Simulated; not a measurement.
# BaZn2Ca2Si2, PBE: a self-consistent calculation at fixed positions

Program: an electronic-structure code (development build), plane waves with its own PAW datasets. The cell is a known structure type with other elements put in, then strained and with its atoms displaced. It was generated, and needn't be a real material.

## Input

Lengths are in Å, energies in eV and positions fractional. Keys for the starting density, mixing and convergence are left out.

```yaml
crystal:
  lattice:
    - [2.522342, 4.333314, -0.008801]
    - [-2.502239, 4.321707, 0.00463]
    - [-2.534417, 1.432128, 9.481516]
  atoms:
    - { symbol: Ba, position: [0.016086, 0.979414, 0.000928] }
    - { symbol: Zn, position: [0.872859, 0.241401, 0.609023] }
    - { symbol: Zn, position: [0.134875, 0.728667, 0.400017] }
    - { symbol: Ca, position: [0.451401, 0.156169, 0.286258] }
    - { symbol: Ca, position: [0.58214, 0.842309, 0.71549] }
    - { symbol: Si, position: [0.761479, 0.51626, 0.271816] }
    - { symbol: Si, position: [0.225825, 0.516768, 0.736712] }
kpoints:
  mp_grid: { grid: [4, 4, 2], shift: [0.5, 0.5, 0.0] }
magnetization:
  spin_polarized: false
scf:
  occupations: { method: fermi_dirac, width: 0.075 }
  lower_state_search: "off"
hamiltonian:
  pseudopotentials: { kind: paw }
  xc: pbe
basis:
  ecutwfc: 420
```

## Result

- Free energy: -17492.8907 eV per cell, -2498.9844 eV per atom (its zero depends on the PAW datasets)
- Energy extrapolated to zero smearing: -17492.8486 eV per cell
- Valence electrons: 62
- k-points at the start of the run: 16
- Spin: not polarised

Electrons near each atom are the smooth valence density's integral over a sphere (radii in Å: Ba 1.40, Zn 1.40, Ca 1.40, Si 1.40). The spheres may overlap, only waves up to 11 Å⁻¹ are summed, and the values aren't ionic charges.

| Atom | Electrons |
|---|---|
| Ba 1 | 7.33 |
| Zn 2 | 10.97 |
| Zn 3 | 10.96 |
| Ca 4 | 8.50 |
| Ca 5 | 8.52 |
| Si 6 | 3.02 |
| Si 7 | 3.04 |

Long-wave Fourier components of the smooth valence density, as its integral over the cell times exp(-iG·r), in electrons:

| h k l | d, Å | Re | Im |
|---|---|---|---|
| 0 0 1 | 9.475 | -14.3 | 0.51 |
| 0 0 2 | 4.738 | -7.30 | 0.05 |
| 1 0 0 | 4.301 | 6.56 | 0.54 |
| 0 1 1 | 4.290 | 5.40 | 1.44 |
| 1 1 0 | 4.279 | 7.16 | 2.35 |
| 1 0 -1 | 4.169 | 7.51 | -1.65 |
| 0 1 0 | 4.143 | 7.94 | 1.11 |
| 1 1 1 | 4.139 | 8.56 | -0.67 |
| 0 1 2 | 3.709 | -12.0 | -0.68 |
| 1 0 1 | 3.704 | -12.7 | 0.80 |
| 1 1 -1 | 3.698 | -14.7 | -1.37 |
| 1 0 -2 | 3.465 | 2.96 | -1.46 |
| 1 1 2 | 3.442 | 2.47 | -0.87 |
| 0 1 -1 | 3.441 | 2.68 | -0.62 |

This state isn't known to be the ground state.
